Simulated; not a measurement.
# PdRb2Cl6, PBE: a self-consistent calculation at fixed positions

Program: an electronic-structure code (development build), plane waves with its own PAW datasets. The cell is strained, with displaced atoms. It was generated, and needn't be a real material.

## Input

Lengths are in Å, energies in eV and positions fractional. Keys for the starting density, mixing and convergence are left out.

```yaml
crystal:
  lattice:
    - [-0.048919, 4.901678, 4.941615]
    - [4.940375, -0.013231, 4.905926]
    - [4.994465, 4.92008, -0.067321]
  atoms:
    - { symbol: Pd, position: [0.049636, 0.961256, 0.990246] }
    - { symbol: Rb, position: [0.24946, 0.20775, 0.245923] }
    - { symbol: Rb, position: [0.755551, 0.740778, 0.814277] }
    - { symbol: Cl, position: [0.764154, 0.266365, 0.248459] }
    - { symbol: Cl, position: [0.238047, 0.781775, 0.218919] }
    - { symbol: Cl, position: [0.240617, 0.787965, 0.74925] }
    - { symbol: Cl, position: [0.771873, 0.255275, 0.764944] }
    - { symbol: Cl, position: [0.248595, 0.245197, 0.755881] }
    - { symbol: Cl, position: [0.789316, 0.746668, 0.216199] }
kpoints:
  mp_grid: { grid: [3, 3, 3], shift: [0.0, 0.5, 0.0] }
magnetization:
  spin_polarized: false
scf:
  occupations: { method: gaussian, width: 0.2153 }
  lower_state_search: "off"
hamiltonian:
  pseudopotentials: { kind: paw }
  xc: pbe
basis:
  ecutwfc: 420
```

## Result

- Free energy: -19993.1649 eV per cell, -2221.4628 eV per atom (its zero depends on the PAW datasets)
- Energy extrapolated to zero smearing: -19993.1632 eV per cell
- Valence electrons: 78
- k-points at the start of the run: 14
- Spin: not polarised

Electrons near each atom are the smooth valence density's integral over a sphere (radii in Å: Pd 1.40, Rb 1.40, Cl 1.28). The spheres may overlap, only waves up to 11 Å⁻¹ are summed, and the values aren't ionic charges.

| Atom | Electrons |
|---|---|
| Pd 1 | 17.71 |
| Rb 2 | 7.46 |
| Rb 3 | 7.47 |
| Cl 4 | 6.12 |
| Cl 5 | 6.42 |
| Cl 6 | 6.37 |
| Cl 7 | 6.15 |
| Cl 8 | 6.15 |
| Cl 9 | 6.19 |

Long-wave Fourier components of the smooth valence density, as the integral over the cell of the density times exp(-iG·r), in electrons:

| h k l | d, Å | Re | Im |
|---|---|---|---|
| 0 0 1 | 5.775 | 21.7 | 0.59 |
| 1 0 0 | 5.747 | 18.7 | -4.81 |
| 0 1 0 | 5.693 | 18.3 | 3.51 |
| 1 1 1 | 5.672 | 13.0 | -0.16 |
| 0 1 1 | 4.991 | 12.8 | 7.17 |
| 1 1 0 | 4.957 | 12.9 | -5.49 |
| 1 0 1 | 4.917 | 13.3 | -1.80 |
| 1 0 -1 | 3.554 | 13.4 | -1.80 |
| 1 1 2 | 3.505 | 12.7 | 1.25 |
| 0 1 -1 | 3.502 | 13.5 | 6.16 |
| 1 -1 0 | 3.501 | 12.1 | -11.7 |
| 1 2 1 | 3.481 | 12.9 | 5.05 |
| 2 1 1 | 3.480 | 13.1 | -4.05 |
| 0 1 2 | 3.023 | 9.21 | 5.42 |

This state isn't known to be the ground state.
